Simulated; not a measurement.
# C4O4, a composed functional: a self-consistent calculation at fixed positions

Program: an electronic-structure code (development build), plane waves with its own PAW datasets. The cell matches entry 1010305 of the Crystallography Open Database, at 1.000 times its volume per atom.

## Input

Lengths are in Å, energies in eV and positions fractional. Keys for the starting density, mixing and convergence are left out.

```yaml
crystal:
  lattice:
    - [5.63, 0.0, 0.0]
    - [0.0, 5.63, 0.0]
    - [0.0, 0.0, 5.63]
  atoms:
    - { symbol: C, position: [0.958, 0.958, 0.958] }
    - { symbol: C, position: [0.542, 0.042, 0.458] }
    - { symbol: C, position: [0.458, 0.542, 0.042] }
    - { symbol: C, position: [0.042, 0.458, 0.542] }
    - { symbol: O, position: [0.067, 0.067, 0.067] }
    - { symbol: O, position: [0.433, 0.933, 0.567] }
    - { symbol: O, position: [0.567, 0.433, 0.933] }
    - { symbol: O, position: [0.933, 0.567, 0.433] }
kpoints:
  mp_grid: { grid: [3, 3, 3], shift: [0.5, 0.5, 0.5] }
magnetization:
  spin_polarized: false
scf:
  occupations: { method: fermi_dirac, width: 0.1154 }
  lower_state_search: "off"
hamiltonian:
  pseudopotentials: { kind: paw }
  xc: { exchange: { pbe: 0.21, slater: 0.79 }, correlation: pbe }
basis:
  ecutwfc: 420
```

## Result

- Free energy: -3156.4732 eV per cell, -394.5592 eV per atom (its zero depends on the PAW datasets)
- Energy extrapolated to zero smearing: -3156.4732 eV per cell
- Valence electrons: 40
- k-points at the start of the run: 4
- Spin: not polarised

Electrons near each atom are the smooth valence density's integral over a sphere (radii in Å: C 1.06, O 0.95). The spheres may overlap, only waves up to 11 Å⁻¹ are summed, and the values aren't ionic charges.

| Atom | Electrons |
|---|---|
| C 1 | 5.12 |
| C 2 | 5.12 |
| C 3 | 5.12 |
| C 4 | 5.12 |
| O 5 | 6.11 |
| O 6 | 6.11 |
| O 7 | 6.11 |
| O 8 | 6.11 |

Long-wave Fourier components of the smooth valence density, as its integral over the cell times exp(-iG·r), in electrons:

| h k l | d, Å | Re | Im |
|---|---|---|---|
| 0 1 1 | 3.981 | 0.00 | -4.42 |
| 0 1 -1 | 3.981 | 0.00 | -4.42 |
| 1 0 1 | 3.981 | 0.00 | -4.42 |
| 1 0 -1 | 3.981 | 0.00 | 4.42 |
| 1 1 0 | 3.981 | 0.00 | -4.42 |
| 1 -1 0 | 3.981 | 0.00 | -4.42 |
| 1 1 1 | 3.251 | 22.1 | 0.93 |
| 1 1 -1 | 3.251 | 22.1 | -0.93 |
| 1 -1 1 | 3.251 | 22.1 | -0.93 |
| 1 -1 -1 | 3.251 | 22.1 | 0.93 |
| 0 0 2 | 2.815 | 17.8 | 0.00 |
| 0 2 0 | 2.815 | 17.8 | 0.00 |
| 2 0 0 | 2.815 | 17.8 | 0.00 |
| 0 1 2 | 2.518 | 0.00 | -6.76 |

This state isn't known to be the ground state.
